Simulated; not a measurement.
# C2BONH5, a composed functional: a self-consistent calculation at fixed positions

Program: an electronic-structure code (development build), plane waves with its own PAW datasets. The system is an isolated atom, molecule or cluster in a periodic box.

## Input

Lengths are in Å, energies in eV and positions fractional. Keys for the starting density, mixing and convergence are left out.

```yaml
crystal:
  lattice:
    - [14.379879, 0.0, 0.0]
    - [0.0, 11.427931, 0.0]
    - [0.0, 0.0, 13.475532]
  atoms:
    - { symbol: C, position: [0.592343727, 0.515927122, 0.425725677] }
    - { symbol: B, position: [0.519151734, 0.470482844, 0.470608376] }
    - { symbol: O, position: [0.427107322, 0.427746161, 0.509240926] }
    - { symbol: "N", position: [0.425081276, 0.424715809, 0.60790057] }
    - { symbol: C, position: [0.408828564, 0.543998215, 0.649546362], spin: 1.0 }
    - { symbol: H, position: [0.60356323, 0.551249143, 0.350453638] }
    - { symbol: H, position: [0.656022925, 0.512674379, 0.473887554] }
    - { symbol: H, position: [0.496760102, 0.404832316, 0.627501196] }
    - { symbol: H, position: [0.343977075, 0.57357951, 0.610695553] }
    - { symbol: H, position: [0.459947754, 0.595167684, 0.624425251] }
kpoints:
  mp_grid: { grid: [1, 1, 1], shift: [0.0, 0.0, 0.0] }
magnetization:
  spin_polarized: true
scf:
  occupations: { method: gaussian, width: 0.1907 }
hamiltonian:
  pseudopotentials: { kind: paw }
  xc: { exchange: rpbe, correlation: pbe }
basis:
  ecutwfc: 420
```

## Result

- Free energy: -1689.9056 eV per cell, -168.9906 eV per atom (its zero depends on the PAW datasets)
- Energy extrapolated to zero smearing: -1689.9056 eV per cell
- Valence electrons: 27
- k-points at the start of the run: 1
- Spin: collinear
- Total spin moment of the cell: about 1.0 μB

Electrons near each atom are the smooth valence density's integral over a sphere (radii in Å: C 1.06, B 1.15, O 0.95, N 1.02, H 0.66). The spheres may overlap, only waves up to 11 Å⁻¹ are summed, and the values aren't ionic charges. The spin moments are the program's own, from other spheres that don't overlap.

| Atom | Electrons | Spin moment, μB |
|---|---|---|
| C 1 | 4.50 | 0.00 |
| B 2 | 3.66 | 0.00 |
| O 3 | 5.97 | 0.04 |
| N 4 | 5.59 | 0.00 |
| C 5 | 4.32 | 0.14 |
| H 6 | 0.82 | 0.00 |
| H 7 | 0.80 | 0.00 |
| H 8 | 0.88 | 0.00 |
| H 9 | 0.84 | 0.00 |
| H 10 | 1.01 | 0.01 |

Long-wave Fourier components of the smooth valence density, as its integral over the cell times exp(-iG·r), in electrons:

| h k l | d, Å | Re | Im |
|---|---|---|---|
| 1 0 0 | 14.380 | -22.9 | -4.24 |
| 0 0 1 | 13.476 | -22.0 | 5.27 |
| 0 1 0 | 11.428 | -24.2 | -3.13 |
| 1 0 1 | 9.833 | 24.2 | -1.53 |
| 1 0 -1 | 9.833 | 13.1 | 7.52 |
| 1 1 0 | 8.947 | 18.8 | 6.49 |
| 1 -1 0 | 8.947 | 22.0 | 0.41 |
| 0 1 1 | 8.716 | 20.4 | -1.17 |
| 0 1 -1 | 8.716 | 18.9 | 7.60 |
| 1 1 1 | 7.454 | -20.8 | -1.43 |
| 1 1 -1 | 7.454 | -9.40 | -9.41 |
| 1 -1 1 | 7.454 | -22.5 | 4.22 |
| 1 -1 -1 | 7.454 | -14.0 | -2.89 |
| 2 0 0 | 7.190 | 12.8 | 7.28 |

This state isn't known to be the ground state.
